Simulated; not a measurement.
# KAlS2O8, PBE: a self-consistent calculation at fixed positions

Program: an electronic-structure code (development build), plane waves with its own PAW datasets. The cell is a slab in vacuum. It was generated, and needn't be a real material.

## Input

Lengths are in Å, energies in eV and positions fractional. Keys for the starting density, mixing and convergence are left out.

```yaml
crystal:
  lattice:
    - [11.682433, 0.0, 0.0]
    - [-0.125633, 4.826949, 0.0]
    - [0.0, 0.0, 11.390915]
  atoms:
    - { symbol: K, position: [0.865308, 0.724118, 0.12113] }
    - { symbol: Al, position: [0.363439, 0.249785, 0.125898] }
    - { symbol: S, position: [0.062661, 0.232668, 0.152947] }
    - { symbol: S, position: [0.668571, 0.251561, 0.119654] }
    - { symbol: O, position: [0.976949, 0.250553, 0.054303] }
    - { symbol: O, position: [0.783639, 0.218504, 0.201128] }
    - { symbol: O, position: [0.184378, 0.376926, 0.133131] }
    - { symbol: O, position: [0.293131, 0.903992, 0.020025] }
    - { symbol: O, position: [0.100301, 0.917759, 0.2147] }
    - { symbol: O, position: [0.648604, 0.921196, 0.043069] }
    - { symbol: O, position: [0.567532, 0.446263, 0.123833] }
    - { symbol: O, position: [0.454537, 0.8993, 0.233656] }
kpoints:
  mp_grid: { grid: [2, 4, 1], shift: [0.5, 0.5, 0.0] }
magnetization:
  spin_polarized: false
scf:
  occupations: { method: fermi_dirac }
  lower_state_search: "off"
hamiltonian:
  pseudopotentials: { kind: paw }
  xc: pbe
basis:
  ecutwfc: 420
```

## Result

- Free energy: -8402.5954 eV per cell, -700.2163 eV per atom (its zero depends on the PAW datasets)
- Energy extrapolated to zero smearing: -8402.3805 eV per cell
- Valence electrons: 72
- k-points at the start of the run: 4
- Spin: not polarised

Electrons near each atom are the smooth valence density's integral over a sphere (radii in Å: K 1.40, Al 1.40, S 1.32, O 0.95). The spheres may overlap, only waves up to 11 Å⁻¹ are summed, and the values aren't ionic charges.

| Atom | Electrons |
|---|---|
| K 1 | 7.83 |
| Al 2 | 1.43 |
| S 3 | 7.23 |
| S 4 | 6.75 |
| O 5 | 5.78 |
| O 6 | 5.59 |
| O 7 | 5.71 |
| O 8 | 5.24 |
| O 9 | 5.47 |
| O 10 | 5.40 |
| O 11 | 5.69 |
| O 12 | 5.22 |

Long-wave Fourier components of the smooth valence density, as its integral over the cell times exp(-iG·r), in electrons:

| h k l | d, Å | Re | Im |
|---|---|---|---|
| 1 0 0 | 11.678 | 4.39 | 4.51 |
| 0 0 1 | 11.391 | 44.0 | -45.9 |
| 1 0 1 | 8.154 | 6.33 | 0.07 |
| 1 0 -1 | 8.154 | -0.47 | 7.82 |
| 2 0 0 | 5.839 | -0.18 | -7.43 |
| 0 0 2 | 5.696 | -1.92 | -42.9 |
| 2 0 1 | 5.196 | -8.08 | -7.09 |
| 2 0 -1 | 5.196 | 2.87 | -2.65 |
| 1 0 2 | 5.119 | 5.14 | -4.55 |
| 1 0 -2 | 5.119 | -7.83 | 6.44 |
| 0 1 0 | 4.827 | 10.0 | -6.96 |
| 1 -1 0 | 4.503 | -4.39 | 3.13 |
| 0 1 1 | 4.444 | -1.59 | -9.68 |
| 0 1 -1 | 4.444 | 9.77 | 0.14 |

This state isn't known to be the ground state.
